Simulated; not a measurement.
# Sr2Cu3S2O2, a composed functional: a self-consistent calculation at fixed positions

Program: an electronic-structure code (development build), plane waves with its own PAW datasets. The cell is strained, with displaced atoms. It was generated, and needn't be a real material.

## Input

Lengths are in Å, energies in eV and positions fractional. Keys for the starting density, mixing and convergence are left out.

```yaml
crystal:
  lattice:
    - [0.109361, 4.003343, 0.011057]
    - [3.917972, 0.109361, 0.208433]
    - [1.529338, 2.030658, -8.812101]
  atoms:
    - { symbol: Sr, position: [0.590862, 0.598579, 0.817225] }
    - { symbol: Sr, position: [0.383274, 0.416285, 0.181591] }
    - { symbol: Cu, position: [0.002605, 0.995465, 0.979993] }
    - { symbol: S, position: [0.196661, 0.196046, 0.654419] }
    - { symbol: S, position: [0.806434, 0.832432, 0.329585] }
    - { symbol: Cu, position: [0.281338, 0.727966, 0.488537] }
    - { symbol: Cu, position: [0.749921, 0.260523, 0.500045] }
    - { symbol: O, position: [0.996395, 0.515823, 0.996263] }
    - { symbol: O, position: [0.516164, 0.004318, 0.99585] }
kpoints:
  mp_grid: { grid: [3, 3, 1], shift: [0, 0, 0] }
magnetization:
  spin_polarized: false
scf:
  occupations: { method: fermi_dirac }
hamiltonian:
  pseudopotentials: { kind: paw }
  xc:
    exchange: hjs_pbesol
    correlation: pbesol
    exx: { coeff: 0.249, omega: 0.274 }
total_charge: 2
basis:
  ecutwfc: 420
```

## Result

The hybrid ran on the mesh above. Its free energy and density were then corrected to a 5×5×2 mesh, by adding the change that a PBEsol run showed between the two meshes.

- Free energy: -29745.1812 eV per cell, -3305.0201 eV per atom (its zero depends on the PAW datasets)
- Valence electrons: 99
- k-points at the start of the run: 5
- Spin: not polarised

Electrons near each atom are the smooth valence density's integral over a sphere (radii in Å: Sr 1.40, Cu 1.40, S 1.32, O 0.95). The spheres may overlap, only waves up to 11 Å⁻¹ are summed, and the values aren't ionic charges.

| Atom | Electrons |
|---|---|
| Sr 1 | 8.05 |
| Sr 2 | 8.04 |
| Cu 3 | 18.80 |
| S 4 | 5.20 |
| S 5 | 5.20 |
| Cu 6 | 18.41 |
| Cu 7 | 18.39 |
| O 8 | 5.61 |
| O 9 | 5.61 |

Long-wave Fourier components of the smooth valence density, as its integral over the cell times exp(-iG·r), in electrons:

| h k l | d, Å | Re | Im |
|---|---|---|---|
| 0 0 1 | 8.883 | -5.04 | 1.00 |
| 0 0 2 | 4.442 | 47.2 | 6.57 |
| 1 0 0 | 3.902 | 5.54 | -0.10 |
| 1 0 1 | 3.900 | 11.7 | 1.51 |
| 0 1 0 | 3.894 | 5.39 | 0.93 |
| 0 1 1 | 3.724 | 13.9 | 3.37 |
| 0 1 -1 | 3.428 | 12.5 | -0.33 |
| 1 0 -1 | 3.316 | 15.3 | -1.53 |
| 1 0 2 | 3.312 | 8.46 | 3.62 |
| 0 1 2 | 3.106 | 4.90 | 3.75 |
| 0 0 3 | 2.961 | -10.3 | 3.49 |
| 1 1 1 | 2.870 | -9.86 | 3.51 |
| 1 1 0 | 2.797 | 33.2 | -0.25 |
| 0 1 -2 | 2.778 | 23.6 | -3.73 |

This state isn't known to be the ground state.
